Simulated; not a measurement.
# Os4Th2, r2SCAN: a self-consistent calculation at fixed positions

Program: an electronic-structure code (development build), plane waves with its own PAW datasets. The cell matches entry 1523003 of the Crystallography Open Database, at 0.967 times its volume per atom.

## Input

Lengths are in Å, energies in eV and positions fractional. Keys for the starting density, mixing and convergence are left out.

```yaml
crystal:
  lattice:
    - [0.0, 3.81433, 3.81433]
    - [3.81433, 0.0, 3.81433]
    - [3.81433, 3.81433, 0.0]
  atoms:
    - { symbol: Os, position: [0.625, 0.625, 0.625] }
    - { symbol: Os, position: [0.125, 0.625, 0.625] }
    - { symbol: Os, position: [0.625, 0.625, 0.125] }
    - { symbol: Os, position: [0.625, 0.125, 0.625] }
    - { symbol: Th, position: [0.0, 0.0, 0.0] }
    - { symbol: Th, position: [0.25, 0.25, 0.25] }
kpoints:
  mp_grid: { grid: [4, 4, 4], shift: [0.0, 0.0, 0.0] }
magnetization:
  spin_polarized: false
scf:
  occupations: { method: gaussian, width: 0.1777 }
  lower_state_search: "off"
hamiltonian:
  pseudopotentials: { kind: paw }
  xc: r2scan
basis:
  ecutwfc: 500
```

## Result

- Free energy: -72081.1130 eV per cell, -12013.5188 eV per atom (its zero depends on the PAW datasets)
- Energy extrapolated to zero smearing: -72081.0764 eV per cell
- Valence electrons: 88
- k-points at the start of the run: 8
- Spin: not polarised

Electrons near each atom are the smooth valence density's integral over a sphere (radii in Å: Os 1.40, Th 1.40). The spheres may overlap, only waves up to 11 Å⁻¹ are summed, and the values aren't ionic charges.

| Atom | Electrons |
|---|---|
| Os 1 | 15.09 |
| Os 2 | 15.09 |
| Os 3 | 15.09 |
| Os 4 | 15.09 |
| Th 5 | 8.74 |
| Th 6 | 8.74 |

Long-wave Fourier components of the smooth valence density, as its integral over the cell times exp(-iG·r), in electrons:

| h k l | d, Å | Re | Im |
|---|---|---|---|
| 0 0 1 | 4.404 | -10.4 | 10.4 |
| 0 1 0 | 4.404 | -10.4 | 10.4 |
| 1 0 0 | 4.404 | -10.4 | 10.4 |
| 1 1 1 | 4.404 | -10.4 | -10.4 |
| 0 1 -1 | 2.697 | 5.79 | 0.00 |
| 1 0 -1 | 2.697 | 5.79 | 0.00 |
| 1 1 2 | 2.697 | 5.79 | 0.00 |
| 1 2 1 | 2.697 | 5.79 | 0.00 |
| 1 -1 0 | 2.697 | 5.79 | 0.00 |
| 2 1 1 | 2.697 | 5.79 | 0.00 |
| 0 1 2 | 2.300 | 11.0 | 11.0 |
| 0 2 1 | 2.300 | 11.0 | 11.0 |
| 1 0 2 | 2.300 | 11.0 | 11.0 |
| 1 1 -1 | 2.300 | 11.0 | -11.0 |

This state isn't known to be the ground state.
